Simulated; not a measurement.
# Sc8, r2SCAN: a self-consistent calculation at fixed positions

Program: an electronic-structure code (development build), plane waves with its own PAW datasets. The cell is strained, with displaced atoms. It was generated, and needn't be a real material.

## Input

Lengths are in Å, energies in eV and positions fractional. Keys for the starting density, mixing and convergence are left out.

```yaml
crystal:
  lattice:
    - [3.265965, 5.586474, -0.091178]
    - [-3.180345, 5.537041, -0.027166]
    - [-0.050957, -0.054391, 5.070255]
  atoms:
    - { symbol: Sc, position: [0.141736, 0.142855, 0.248729] }
    - { symbol: Sc, position: [0.158961, 0.681776, 0.215115] }
    - { symbol: Sc, position: [0.656404, 0.161463, 0.241715] }
    - { symbol: Sc, position: [0.682057, 0.631084, 0.259216] }
    - { symbol: Sc, position: [0.271523, 0.34728, 0.778684] }
    - { symbol: Sc, position: [0.29323, 0.84063, 0.711987] }
    - { symbol: Sc, position: [0.785717, 0.289768, 0.687565] }
    - { symbol: Sc, position: [0.834503, 0.823341, 0.757622] }
kpoints:
  mp_grid: { grid: [3, 3, 4], shift: [0.0, 0.0, 0.5] }
magnetization:
  spin_polarized: false
scf:
  occupations: { method: fermi_dirac }
  lower_state_search: "off"
hamiltonian:
  pseudopotentials: { kind: paw }
  xc: r2scan
basis:
  ecutwfc: 500
```

## Result

- Free energy: -17123.1058 eV per cell, -2140.3882 eV per atom (its zero depends on the PAW datasets)
- Energy extrapolated to zero smearing: -17122.8873 eV per cell
- Valence electrons: 88
- k-points at the start of the run: 18
- Spin: not polarised

Electrons near each atom are the smooth valence density's integral over a sphere (radii in Å: Sc 1.40). The spheres may overlap, only waves up to 11 Å⁻¹ are summed, and the values aren't ionic charges.

| Atom | Electrons |
|---|---|
| Sc 1 | 9.60 |
| Sc 2 | 9.62 |
| Sc 3 | 9.61 |
| Sc 4 | 9.51 |
| Sc 5 | 9.54 |
| Sc 6 | 9.58 |
| Sc 7 | 9.65 |
| Sc 8 | 9.60 |

Long-wave Fourier components of the smooth valence density, as its integral over the cell times exp(-iG·r), in electrons:

| h k l | d, Å | Re | Im |
|---|---|---|---|
| 1 0 0 | 5.613 | 4.88 | 0.07 |
| 1 1 0 | 5.560 | 5.80 | 1.55 |
| 0 1 0 | 5.540 | 1.99 | -0.36 |
| 0 0 1 | 5.069 | -1.53 | -0.84 |
| 1 0 -1 | 3.815 | -1.50 | -4.62 |
| 1 1 -1 | 3.786 | 0.26 | 7.05 |
| 0 1 1 | 3.752 | -1.16 | 2.15 |
| 0 1 -1 | 3.728 | -0.81 | 0.52 |
| 1 0 1 | 3.711 | 2.91 | -2.61 |
| 1 1 1 | 3.707 | -7.62 | 4.88 |
| 2 1 0 | 3.234 | -2.38 | 2.24 |
| 1 -1 0 | 3.222 | -0.89 | -2.73 |
| 1 2 0 | 3.193 | 2.23 | -2.12 |
| 2 0 0 | 2.806 | -28.7 | -8.67 |

This state isn't known to be the ground state.
